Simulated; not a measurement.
# Br8Ba4, r2SCAN: a self-consistent calculation at fixed positions

Program: an electronic-structure code (development build), plane waves with its own PAW datasets. The cell is strained, with displaced atoms. It was generated, and needn't be a real material.

## Input

Lengths are in Å, energies in eV and positions fractional. Keys for the starting density, mixing and convergence are left out.

```yaml
crystal:
  lattice:
    - [7.972257, 0.000693, 0.00057]
    - [0.000415, 4.780353, -0.000219]
    - [0.000683, -0.000439, 9.563238]
  atoms:
    - { symbol: Br, position: [0.02694, 0.241085, 0.846509] }
    - { symbol: Br, position: [0.469066, 0.733406, 0.330506] }
    - { symbol: Br, position: [0.530087, 0.24723, 0.658939] }
    - { symbol: Br, position: [0.971515, 0.75657, 0.151464] }
    - { symbol: Ba, position: [0.24562, 0.244663, 0.113404] }
    - { symbol: Ba, position: [0.252761, 0.733859, 0.608387] }
    - { symbol: Ba, position: [0.745276, 0.25207, 0.378272] }
    - { symbol: Ba, position: [0.75095, 0.754828, 0.878352] }
    - { symbol: Br, position: [0.147577, 0.225805, 0.42962] }
    - { symbol: Br, position: [0.362841, 0.752251, 0.920556] }
    - { symbol: Br, position: [0.644955, 0.238873, 0.079952] }
    - { symbol: Br, position: [0.863212, 0.757231, 0.572383] }
kpoints:
  mp_grid: { grid: [3, 4, 2], shift: [0.0, 0.0, 0.5] }
magnetization:
  spin_polarized: false
scf:
  occupations: { method: fermi_dirac, width: 0.0128 }
  lower_state_search: "off"
hamiltonian:
  pseudopotentials: { kind: paw }
  xc: r2scan
basis:
  ecutwfc: 500
```

## Result

- Free energy: -46230.2393 eV per cell, -3852.5199 eV per atom (its zero depends on the PAW datasets)
- Energy extrapolated to zero smearing: -46230.2393 eV per cell
- Valence electrons: 96
- k-points at the start of the run: 12
- Spin: not polarised

Electrons near each atom are the smooth valence density's integral over a sphere (radii in Å: Br 1.40, Ba 1.40). The spheres may overlap, only waves up to 11 Å⁻¹ are summed, and the values aren't ionic charges.

| Atom | Electrons |
|---|---|
| Br 1 | 6.17 |
| Br 2 | 6.16 |
| Br 3 | 6.16 |
| Br 4 | 6.17 |
| Ba 5 | 7.36 |
| Ba 6 | 7.37 |
| Ba 7 | 7.36 |
| Ba 8 | 7.36 |
| Br 9 | 6.23 |
| Br 10 | 6.22 |
| Br 11 | 6.23 |
| Br 12 | 6.23 |

Long-wave Fourier components of the smooth valence density, as its integral over the cell times exp(-iG·r), in electrons:

| h k l | d, Å | Re | Im |
|---|---|---|---|
| 0 0 1 | 9.563 | 0.34 | -0.32 |
| 1 0 0 | 7.972 | -0.14 | -0.05 |
| 1 0 1 | 6.124 | -0.15 | 0.84 |
| 1 0 -1 | 6.123 | -0.10 | 0.26 |
| 0 0 2 | 4.782 | 6.36 | -0.28 |
| 0 1 0 | 4.780 | 1.15 | 0.01 |
| 0 1 -1 | 4.276 | 8.39 | -0.06 |
| 0 1 1 | 4.276 | -6.93 | -0.24 |
| 1 0 2 | 4.101 | -5.16 | -1.74 |
| 1 0 -2 | 4.100 | 8.36 | -1.16 |
| 1 1 0 | 4.100 | 1.27 | 0.42 |
| 1 -1 0 | 4.099 | 1.01 | 0.30 |
| 2 0 0 | 3.986 | -7.92 | -0.01 |
| 1 1 -1 | 3.768 | -4.72 | 0.39 |

This state isn't known to be the ground state.
